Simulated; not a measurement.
# S8Pd2In2Na2, BLYP: a self-consistent calculation at fixed positions

Program: an electronic-structure code (development build), plane waves with its own PAW datasets. The cell is a known structure type with other elements put in, at an estimated volume. It was generated, and needn't be a real material.

## Input

Lengths are in Å, energies in eV and positions fractional. Keys for the starting density, mixing and convergence are left out.

```yaml
crystal:
  lattice:
    - [0.0, 7.409462, 0.0]
    - [7.409462, 0.0, 0.0]
    - [3.704731, 3.704731, -6.200813]
  atoms:
    - { symbol: S, position: [0.29176, 0.491, 0.71724] }
    - { symbol: S, position: [0.491, 0.991, 0.71724] }
    - { symbol: S, position: [0.991, 0.79176, 0.71724] }
    - { symbol: S, position: [0.79176, 0.29176, 0.71724] }
    - { symbol: S, position: [0.20824, 0.70824, 0.28276] }
    - { symbol: S, position: [0.009, 0.20824, 0.28276] }
    - { symbol: S, position: [0.509, 0.009, 0.28276] }
    - { symbol: S, position: [0.70824, 0.509, 0.28276] }
    - { symbol: Pd, position: [0.0, 0.5, 0.0] }
    - { symbol: Pd, position: [0.5, 0.0, 0.0] }
    - { symbol: In, position: [0.25, 0.75, 0.5] }
    - { symbol: In, position: [0.75, 0.25, 0.5] }
    - { symbol: Na, position: [0.25, 0.25, 0.5] }
    - { symbol: Na, position: [0.75, 0.75, 0.5] }
kpoints:
  mp_grid: { grid: [3, 3, 3], shift: [0.0, 0.0, 0.5] }
magnetization:
  spin_polarized: false
scf:
  occupations: { method: fermi_dirac }
  lower_state_search: "off"
hamiltonian:
  pseudopotentials: { kind: paw }
  xc: blyp
basis:
  ecutwfc: 420
```

## Result

- Free energy: -35427.4901 eV per cell, -2530.5350 eV per atom (its zero depends on the PAW datasets)
- Energy extrapolated to zero smearing: -35427.2503 eV per cell
- Valence electrons: 128
- k-points at the start of the run: 6
- Spin: not polarised

Electrons near each atom are the smooth valence density's integral over a sphere (radii in Å: S 1.32, Pd 1.40, In 1.40, Na 1.40). The spheres may overlap, only waves up to 11 Å⁻¹ are summed, and the values aren't ionic charges.

| Atom | Electrons |
|---|---|
| S 1 | 5.58 |
| S 2 | 5.58 |
| S 3 | 5.58 |
| S 4 | 5.58 |
| S 5 | 5.58 |
| S 6 | 5.58 |
| S 7 | 5.58 |
| S 8 | 5.58 |
| Pd 9 | 17.38 |
| Pd 10 | 17.38 |
| In 11 | 13.00 |
| In 12 | 13.00 |
| Na 13 | 8.16 |
| Na 14 | 8.16 |

Long-wave Fourier components of the smooth valence density, as its integral over the cell times exp(-iG·r), in electrons:

| h k l | d, Å | Re | Im |
|---|---|---|---|
| 0 0 1 | 6.201 | -14.3 | 0.00 |
| 1 1 1 | 5.239 | -48.6 | 0.00 |
| 1 -1 0 | 5.239 | -48.6 | 0.00 |
| 1 1 0 | 4.002 | -21.6 | 0.00 |
| 1 1 2 | 4.002 | -21.6 | 0.00 |
| 1 -1 1 | 4.002 | -21.6 | 0.00 |
| 1 -1 -1 | 4.002 | -21.6 | 0.00 |
| 0 2 1 | 3.705 | 49.6 | 0.00 |
| 2 0 1 | 3.705 | 49.6 | 0.00 |
| 1 2 1 | 3.201 | 11.3 | 0.00 |
| 2 1 1 | 3.201 | -11.3 | 0.00 |
| 1 2 2 | 3.201 | 11.3 | 0.00 |
| 1 -2 0 | 3.201 | -11.3 | 0.00 |
| 1 -2 -1 | 3.201 | -11.3 | 0.00 |

This state isn't known to be the ground state.
